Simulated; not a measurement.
# Se4N4C4Ca2, a composed functional: a self-consistent calculation at fixed positions

Program: an electronic-structure code (development build), plane waves with its own PAW datasets. The cell is a known structure type with other elements put in, then strained and with its atoms displaced. It was generated, and needn't be a real material.

## Input

Lengths are in Å, energies in eV and positions fractional. Keys for the starting density, mixing and convergence are left out.

```yaml
crystal:
  lattice:
    - [4.872496, 3.309451, 0.018705]
    - [4.753808, -3.13177, 0.083163]
    - [0.029386, 0.081057, -8.226876]
  atoms:
    - { symbol: Se, position: [0.738785, 0.859074, 0.326507] }
    - { symbol: Se, position: [0.144754, 0.261952, 0.178435] }
    - { symbol: Se, position: [0.25784, 0.143291, 0.6713] }
    - { symbol: Se, position: [0.858812, 0.745423, 0.826973] }
    - { symbol: "N", position: [0.769574, 0.339542, 0.550163] }
    - { symbol: "N", position: [0.657998, 0.231883, 0.951396] }
    - { symbol: "N", position: [0.233958, 0.65918, 0.448176] }
    - { symbol: "N", position: [0.339845, 0.774759, 0.048633] }
    - { symbol: C, position: [0.975869, 0.254033, 0.600039] }
    - { symbol: C, position: [0.748056, 0.021557, 0.89825] }
    - { symbol: C, position: [0.02323, 0.742573, 0.398013] }
    - { symbol: C, position: [0.254826, 0.969131, 0.103805] }
    - { symbol: Ca, position: [0.590718, 0.408249, 0.249931] }
    - { symbol: Ca, position: [0.408439, 0.589523, 0.747776] }
kpoints:
  mp_grid: { grid: [4, 4, 3], shift: [0.5, 0.0, 0.5] }
magnetization:
  spin_polarized: false
scf:
  occupations: { method: gaussian, width: 0.0116 }
  lower_state_search: "off"
hamiltonian:
  pseudopotentials: { kind: paw }
  xc: { exchange: r2scan, correlation: pbesol }
basis:
  ecutwfc: 500
```

## Result

- Free energy: -28143.2985 eV per cell, -2010.2356 eV per atom (its zero depends on the PAW datasets)
- Energy extrapolated to zero smearing: -28143.2985 eV per cell
- Valence electrons: 120
- k-points at the start of the run: 24
- Spin: not polarised

Electrons near each atom are the smooth valence density's integral over a sphere (radii in Å: Se 1.40, N 1.02, C 1.06, Ca 1.40). The spheres may overlap, only waves up to 11 Å⁻¹ are summed, and the values aren't ionic charges.

| Atom | Electrons |
|---|---|
| Se 1 | 15.59 |
| Se 2 | 15.64 |
| Se 3 | 15.63 |
| Se 4 | 15.83 |
| N 5 | 5.30 |
| N 6 | 5.35 |
| N 7 | 5.25 |
| N 8 | 5.52 |
| C 9 | 4.84 |
| C 10 | 5.15 |
| C 11 | 4.73 |
| C 12 | 5.20 |
| Ca 13 | 8.31 |
| Ca 14 | 8.31 |

Long-wave Fourier components of the smooth valence density, as its integral over the cell times exp(-iG·r), in electrons:

| h k l | d, Å | Re | Im |
|---|---|---|---|
| 0 0 1 | 8.226 | -0.65 | -0.46 |
| 1 0 0 | 5.444 | 5.01 | -0.28 |
| 0 1 0 | 5.261 | 5.41 | -0.12 |
| 1 1 0 | 4.811 | -14.1 | 0.71 |
| 1 0 1 | 4.567 | 1.86 | 0.81 |
| 1 0 -1 | 4.513 | -5.60 | 0.07 |
| 0 1 -1 | 4.474 | 6.24 | 0.36 |
| 0 1 1 | 4.391 | -2.38 | 1.01 |
| 1 1 -1 | 4.167 | 0.65 | 0.02 |
| 1 1 1 | 4.139 | 0.09 | 1.39 |
| 0 0 2 | 4.113 | -26.5 | 0.20 |
| 1 0 2 | 3.302 | -35.9 | 0.84 |
| 0 1 -2 | 3.273 | 37.9 | 0.07 |
| 1 0 -2 | 3.261 | 37.4 | 0.03 |

This state isn't known to be the ground state.
